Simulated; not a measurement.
# Tl4Pd2Sr2, PBE with spin-orbit coupling: a self-consistent calculation at fixed positions

Program: an electronic-structure code (development build), plane waves with its own PAW datasets. The cell matches entry 4313943 of the Crystallography Open Database, at 0.983 times its volume per atom.

## Input

Lengths are in Å, energies in eV and positions fractional. Keys for the starting density, mixing and convergence are left out.

```yaml
crystal:
  lattice:
    - [4.470906, 0.0, 0.0]
    - [2.235453, -5.47328, 0.0]
    - [0.0, 0.0, -8.102523]
  atoms:
    - { symbol: Tl, position: [0.14675, 0.7065, 0.44842] }
    - { symbol: Tl, position: [0.85325, 0.2935, 0.94842] }
    - { symbol: Tl, position: [0.85325, 0.2935, 0.55158] }
    - { symbol: Tl, position: [0.14675, 0.7065, 0.05158] }
    - { symbol: Pd, position: [0.28169, 0.43662, 0.75] }
    - { symbol: Pd, position: [0.71831, 0.56338, 0.25] }
    - { symbol: Sr, position: [0.43484, 0.13032, 0.25] }
    - { symbol: Sr, position: [0.56516, 0.86968, 0.75] }
kpoints:
  mp_grid: { grid: [4, 4, 3], shift: [0.0, 0.5, 0.0] }
magnetization:
  noncollinear: true
  spin_orbit: true
scf:
  occupations: { method: fermi_dirac }
hamiltonian:
  pseudopotentials: { kind: paw_fr }
  xc: pbe
basis:
  ecutwfc: 420
```

## Result

- Free energy: -66962.8617 eV per cell, -8370.3577 eV per atom (its zero depends on the PAW datasets)
- Energy extrapolated to zero smearing: -66962.7893 eV per cell
- Valence electrons: 108
- k-points at the start of the run: 48 (the crystal's symmetry wasn't imposed)
- Spin: spinor wavefunctions, with every site's spin moment under 0.01 μB

Electrons near each atom are the smooth valence density's integral over a sphere (radii in Å: Tl 1.40, Pd 1.40, Sr 1.40). The spheres may overlap, only waves up to 11 Å⁻¹ are summed, and the values aren't ionic charges.

| Atom | Electrons |
|---|---|
| Tl 1 | 11.40 |
| Tl 2 | 11.40 |
| Tl 3 | 11.40 |
| Tl 4 | 11.40 |
| Pd 5 | 17.30 |
| Pd 6 | 17.30 |
| Sr 7 | 8.05 |
| Sr 8 | 8.05 |

Long-wave Fourier components of the smooth valence density, as its integral over the cell times exp(-iG·r), in electrons:

| h k l | d, Å | Re | Im |
|---|---|---|---|
| 0 1 0 | 5.473 | -30.1 | 0.00 |
| 0 1 1 | 4.535 | 13.5 | 0.00 |
| 0 1 -1 | 4.535 | -13.5 | 0.00 |
| 1 0 0 | 4.139 | 4.98 | 0.00 |
| 1 1 0 | 4.139 | 4.98 | 0.00 |
| 0 0 2 | 4.051 | -11.9 | 0.00 |
| 1 0 1 | 3.686 | 13.3 | 0.00 |
| 1 0 -1 | 3.686 | -13.3 | 0.00 |
| 1 1 1 | 3.686 | -13.3 | 0.00 |
| 1 1 -1 | 3.686 | 13.3 | 0.00 |
| 0 1 2 | 3.256 | 9.57 | 0.00 |
| 0 1 -2 | 3.256 | 9.57 | 0.00 |
| 1 0 2 | 2.895 | 25.4 | 0.00 |
| 1 0 -2 | 2.895 | 25.4 | 0.00 |

This state isn't known to be the ground state.
